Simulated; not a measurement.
# Hg4P2O6, r2SCAN: a self-consistent calculation at fixed positions

Program: an electronic-structure code (development build), plane waves with its own PAW datasets. The cell is a known structure type with other elements put in, then strained and with its atoms displaced. It was generated, and needn't be a real material.

## Input

Lengths are in Å, energies in eV and positions fractional. Keys for the starting density, mixing and convergence are left out.

```yaml
crystal:
  lattice:
    - [5.877802, 0.004519, -0.128151]
    - [0.008022, 9.493076, -0.030344]
    - [-0.080637, -0.010756, 3.680314]
  atoms:
    - { symbol: Hg, position: [0.160542, 0.539036, 0.043352] }
    - { symbol: Hg, position: [0.787955, 0.459113, 0.987187] }
    - { symbol: Hg, position: [0.818045, 0.042986, 0.97201] }
    - { symbol: Hg, position: [0.196219, 0.925256, 0.06082] }
    - { symbol: P, position: [0.450873, 0.252565, 0.499229] }
    - { symbol: P, position: [0.559219, 0.763958, 0.55123] }
    - { symbol: O, position: [0.503812, 0.146905, 0.815049] }
    - { symbol: O, position: [0.492764, 0.877241, 0.858935] }
    - { symbol: O, position: [0.530468, 0.632806, 0.866254] }
    - { symbol: O, position: [0.493685, 0.374849, 0.830588] }
    - { symbol: O, position: [0.706087, 0.250499, 0.467136] }
    - { symbol: O, position: [0.27863, 0.751709, 0.473728] }
kpoints:
  mp_grid: { grid: [3, 2, 5], shift: [0.5, 0.5, 0.0] }
magnetization:
  spin_polarized: false
scf:
  occupations: { method: fermi_dirac }
  lower_state_search: "off"
hamiltonian:
  pseudopotentials: { kind: paw }
  xc: r2scan
basis:
  ecutwfc: 500
```

## Result

- Free energy: -60230.0500 eV per cell, -5019.1708 eV per atom (its zero depends on the PAW datasets)
- Energy extrapolated to zero smearing: -60229.8937 eV per cell
- Valence electrons: 126
- k-points at the start of the run: 15
- Spin: not polarised

Electrons near each atom are the smooth valence density's integral over a sphere (radii in Å: Hg 1.40, P 1.39, O 0.95). The spheres may overlap, only waves up to 11 Å⁻¹ are summed, and the values aren't ionic charges.

| Atom | Electrons |
|---|---|
| Hg 1 | 18.64 |
| Hg 2 | 18.89 |
| Hg 3 | 18.60 |
| Hg 4 | 18.76 |
| P 5 | 7.69 |
| P 6 | 6.62 |
| O 7 | 5.83 |
| O 8 | 5.88 |
| O 9 | 5.68 |
| O 10 | 5.80 |
| O 11 | 5.85 |
| O 12 | 5.73 |

Long-wave Fourier components of the smooth valence density, as its integral over the cell times exp(-iG·r), in electrons:

| h k l | d, Å | Re | Im |
|---|---|---|---|
| 0 1 0 | 9.493 | -1.51 | 2.88 |
| 1 0 0 | 5.874 | -5.05 | 2.40 |
| 1 1 0 | 4.998 | 25.4 | 0.86 |
| 1 -1 0 | 4.992 | -27.0 | -4.76 |
| 0 2 0 | 4.747 | 33.2 | 6.11 |
| 1 2 0 | 3.694 | 32.7 | 2.54 |
| 1 -2 0 | 3.689 | 19.7 | 6.35 |
| 0 0 1 | 3.678 | 52.3 | 9.57 |
| 0 1 -1 | 3.436 | -6.81 | 2.98 |
| 0 1 1 | 3.422 | 2.20 | 3.54 |
| 1 0 -1 | 3.180 | 25.7 | 20.5 |
| 0 3 0 | 3.164 | -8.76 | 4.42 |
| 1 0 1 | 3.058 | 3.29 | -14.7 |
| 1 1 -1 | 3.021 | 6.31 | 1.27 |

This state isn't known to be the ground state.
